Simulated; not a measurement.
# K6Pt2, a composed functional: a self-consistent calculation at fixed positions

Program: an electronic-structure code (development build), plane waves with its own PAW datasets. The cell is a known structure type with other elements put in, at an estimated volume. It was generated, and needn't be a real material.

## Input

Lengths are in Å, energies in eV and positions fractional. Keys for the starting density, mixing and convergence are left out.

```yaml
crystal:
  lattice:
    - [6.534696, 0.0, 0.0]
    - [0.0, 6.534696, 0.0]
    - [0.0, 0.0, 6.534696]
  atoms:
    - { symbol: K, position: [0.25, 0.0, 0.5] }
    - { symbol: K, position: [0.5, 0.75, 0.0] }
    - { symbol: K, position: [0.75, 0.0, 0.5] }
    - { symbol: K, position: [0.5, 0.25, 0.0] }
    - { symbol: K, position: [0.0, 0.5, 0.75] }
    - { symbol: K, position: [0.0, 0.5, 0.25] }
    - { symbol: Pt, position: [0.0, 0.0, 0.0] }
    - { symbol: Pt, position: [0.5, 0.5, 0.5] }
kpoints:
  mp_grid: { grid: [2, 2, 2], shift: [0, 0, 0] }
magnetization:
  spin_polarized: false
scf:
  occupations: { method: fermi_dirac }
hamiltonian:
  pseudopotentials: { kind: paw }
  xc:
    exchange: pbe
    correlation: pbe
    exx: { coeff: 0.482, omega: 0.298 }
basis:
  ecutwfc: 420
```

## Result

The hybrid ran on the mesh above. Its free energy and density were then corrected to a 3×3×3 mesh, by adding the change that a PBE run showed between the two meshes.

- Free energy: -34289.7182 eV per cell, -4286.2148 eV per atom (its zero depends on the PAW datasets)
- Valence electrons: 90
- k-points at the start of the run: 4
- Spin: not polarised

Electrons near each atom are the smooth valence density's integral over a sphere (radii in Å: K 1.40, Pt 1.40). The spheres may overlap, only waves up to 11 Å⁻¹ are summed, and the values aren't ionic charges.

| Atom | Electrons |
|---|---|
| K 1 | 7.85 |
| K 2 | 7.85 |
| K 3 | 7.85 |
| K 4 | 7.85 |
| K 5 | 7.85 |
| K 6 | 7.85 |
| Pt 7 | 16.88 |
| Pt 8 | 16.88 |

Long-wave Fourier components of the smooth valence density, as its integral over the cell times exp(-iG·r), in electrons:

| h k l | d, Å | Re | Im |
|---|---|---|---|
| 0 1 1 | 4.621 | 16.2 | 0.00 |
| 0 1 -1 | 4.621 | 16.2 | 0.00 |
| 1 0 1 | 4.621 | 16.2 | 0.00 |
| 1 0 -1 | 4.621 | 16.2 | 0.00 |
| 1 1 0 | 4.621 | 16.2 | 0.00 |
| 1 -1 0 | 4.621 | 16.2 | 0.00 |
| 0 0 2 | 3.267 | 34.2 | 0.00 |
| 0 2 0 | 3.267 | 34.2 | 0.00 |
| 2 0 0 | 3.267 | 34.2 | 0.00 |
| 0 1 2 | 2.922 | 19.8 | 0.00 |
| 0 1 -2 | 2.922 | 19.8 | 0.00 |
| 0 2 1 | 2.922 | -19.8 | 0.00 |
| 0 2 -1 | 2.922 | -19.8 | 0.00 |
| 1 0 2 | 2.922 | -19.8 | 0.00 |

This state isn't known to be the ground state.
